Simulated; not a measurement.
# Si4Ta4Rh4, PBEsol: a self-consistent calculation at fixed positions

Program: an electronic-structure code (development build), plane waves with its own PAW datasets. The cell is strained, with displaced atoms. It was generated, and needn't be a real material.

## Input

Lengths are in Å, energies in eV and positions fractional. Keys for the starting density, mixing and convergence are left out.

```yaml
crystal:
  lattice:
    - [6.43639, -0.007956, 0.002164]
    - [-0.004683, 3.766803, 0.000431]
    - [0.002481, 0.00084, 7.32854]
  atoms:
    - { symbol: Si, position: [0.768364, 0.244729, 0.639146] }
    - { symbol: Si, position: [0.696453, 0.766377, 0.117518] }
    - { symbol: Si, position: [0.2985, 0.235924, 0.84858] }
    - { symbol: Si, position: [0.212254, 0.764514, 0.326072] }
    - { symbol: Ta, position: [0.047853, 0.250754, 0.176458] }
    - { symbol: Ta, position: [0.464277, 0.759094, 0.643219] }
    - { symbol: Ta, position: [0.542175, 0.284447, 0.323004] }
    - { symbol: Ta, position: [0.945204, 0.762233, 0.818203] }
    - { symbol: Rh, position: [0.135552, 0.22667, 0.574854] }
    - { symbol: Rh, position: [0.357615, 0.737422, 0.054753] }
    - { symbol: Rh, position: [0.621597, 0.287556, 0.928329] }
    - { symbol: Rh, position: [0.860796, 0.7606, 0.422021] }
kpoints:
  mp_grid: { grid: [3, 5, 3], shift: [0.5, 0.5, 0.0] }
magnetization:
  spin_polarized: false
scf:
  occupations: { method: fermi_dirac, width: 0.0379 }
  lower_state_search: "off"
hamiltonian:
  pseudopotentials: { kind: paw }
  xc: pbesol
basis:
  ecutwfc: 420
```

## Result

- Free energy: -67074.4908 eV per cell, -5589.5409 eV per atom (its zero depends on the PAW datasets)
- Energy extrapolated to zero smearing: -67074.4828 eV per cell
- Valence electrons: 136
- k-points at the start of the run: 23
- Spin: not polarised

Electrons near each atom are the smooth valence density's integral over a sphere (radii in Å: Si 1.40, Ta 1.40, Rh 1.40). The spheres may overlap, only waves up to 11 Å⁻¹ are summed, and the values aren't ionic charges.

| Atom | Electrons |
|---|---|
| Si 1 | 4.15 |
| Si 2 | 4.24 |
| Si 3 | 4.36 |
| Si 4 | 4.33 |
| Ta 5 | 11.25 |
| Ta 6 | 11.20 |
| Ta 7 | 11.21 |
| Ta 8 | 11.15 |
| Rh 9 | 16.63 |
| Rh 10 | 16.92 |
| Rh 11 | 16.93 |
| Rh 12 | 16.63 |

Long-wave Fourier components of the smooth valence density, as the integral over the cell of the density times exp(-iG·r), in electrons:

| h k l | d, Å | Re | Im |
|---|---|---|---|
| 0 0 1 | 7.329 | -0.56 | 0.18 |
| 1 0 0 | 6.436 | -2.06 | -0.21 |
| 1 0 1 | 4.838 | -17.3 | -2.34 |
| 1 0 -1 | 4.834 | -16.9 | -0.63 |
| 0 1 0 | 3.767 | -1.39 | 0.56 |
| 0 0 2 | 3.664 | 12.9 | -0.08 |
| 0 1 1 | 3.350 | -6.14 | 1.41 |
| 0 1 -1 | 3.350 | -3.42 | -2.17 |
| 1 -1 0 | 3.255 | 7.37 | -2.74 |
| 1 1 0 | 3.248 | 3.96 | -1.66 |
| 2 0 0 | 3.218 | 13.7 | -0.78 |
| 1 0 2 | 3.185 | -32.5 | -2.96 |
| 1 0 -2 | 3.183 | 22.5 | -1.31 |
| 1 -1 1 | 2.975 | -20.7 | -1.42 |

This state isn't known to be the ground state.
